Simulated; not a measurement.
# Al2C2B, r2SCAN: a self-consistent calculation at fixed positions

Program: an electronic-structure code (development build), plane waves with its own PAW datasets. The cell is a known structure type with other elements put in, at an estimated volume. It was generated, and needn't be a real material.

## Input

Lengths are in Å, energies in eV and positions fractional. Keys for the starting density, mixing and convergence are left out.

```yaml
crystal:
  lattice:
    - [3.201942, 0.0, 0.0]
    - [-1.600971, 2.772965, 0.0]
    - [0.0, 0.0, 5.515456]
  atoms:
    - { symbol: Al, position: [0.33333, 0.66667, 0.3773] }
    - { symbol: Al, position: [0.66667, 0.33333, 0.6227] }
    - { symbol: C, position: [0.33333, 0.66667, 0.7346] }
    - { symbol: C, position: [0.66667, 0.33333, 0.2654] }
    - { symbol: B, position: [0.0, 0.0, 0.0] }
kpoints:
  mp_grid: { grid: [6, 6, 3], shift: [0.0, 0.0, 0.5] }
magnetization:
  spin_polarized: false
scf:
  occupations: { method: fermi_dirac, width: 0.0769 }
  lower_state_search: "off"
hamiltonian:
  pseudopotentials: { kind: paw }
  xc: r2scan
basis:
  ecutwfc: 500
```

## Result

- Free energy: -1734.0453 eV per cell, -346.8091 eV per atom (its zero depends on the PAW datasets)
- Energy extrapolated to zero smearing: -1734.0345 eV per cell
- Valence electrons: 17
- k-points at the start of the run: 17
- Spin: not polarised

Electrons near each atom are the smooth valence density's integral over a sphere (radii in Å: Al 1.40, C 1.06, B 1.15). The spheres may overlap, only waves up to 11 Å⁻¹ are summed, and the values aren't ionic charges.

| Atom | Electrons |
|---|---|
| Al 1 | 3.67 |
| Al 2 | 3.67 |
| C 3 | 4.03 |
| C 4 | 4.03 |
| B 5 | 2.07 |

Long-wave Fourier components of the smooth valence density, as its integral over the cell times exp(-iG·r), in electrons:

| h k l | d, Å | Re | Im |
|---|---|---|---|
| 0 0 1 | 5.516 | -1.09 | 0.00 |
| 0 1 0 | 2.773 | -1.65 | 0.00 |
| 1 0 0 | 2.773 | -1.65 | 0.00 |
| 1 -1 0 | 2.773 | -1.65 | 0.00 |
| 0 0 2 | 2.758 | -3.33 | 0.00 |
| 0 1 1 | 2.478 | -2.02 | 0.00 |
| 0 1 -1 | 2.478 | 4.34 | 0.00 |
| 1 0 1 | 2.478 | 4.34 | 0.00 |
| 1 0 -1 | 2.478 | -2.02 | 0.00 |
| 1 -1 1 | 2.478 | -2.02 | 0.00 |
| 1 -1 -1 | 2.478 | 4.34 | 0.00 |
| 0 1 2 | 1.955 | 2.08 | 0.00 |
| 0 1 -2 | 1.955 | 0.65 | 0.00 |
| 1 0 2 | 1.955 | 0.65 | 0.00 |

This state isn't known to be the ground state.
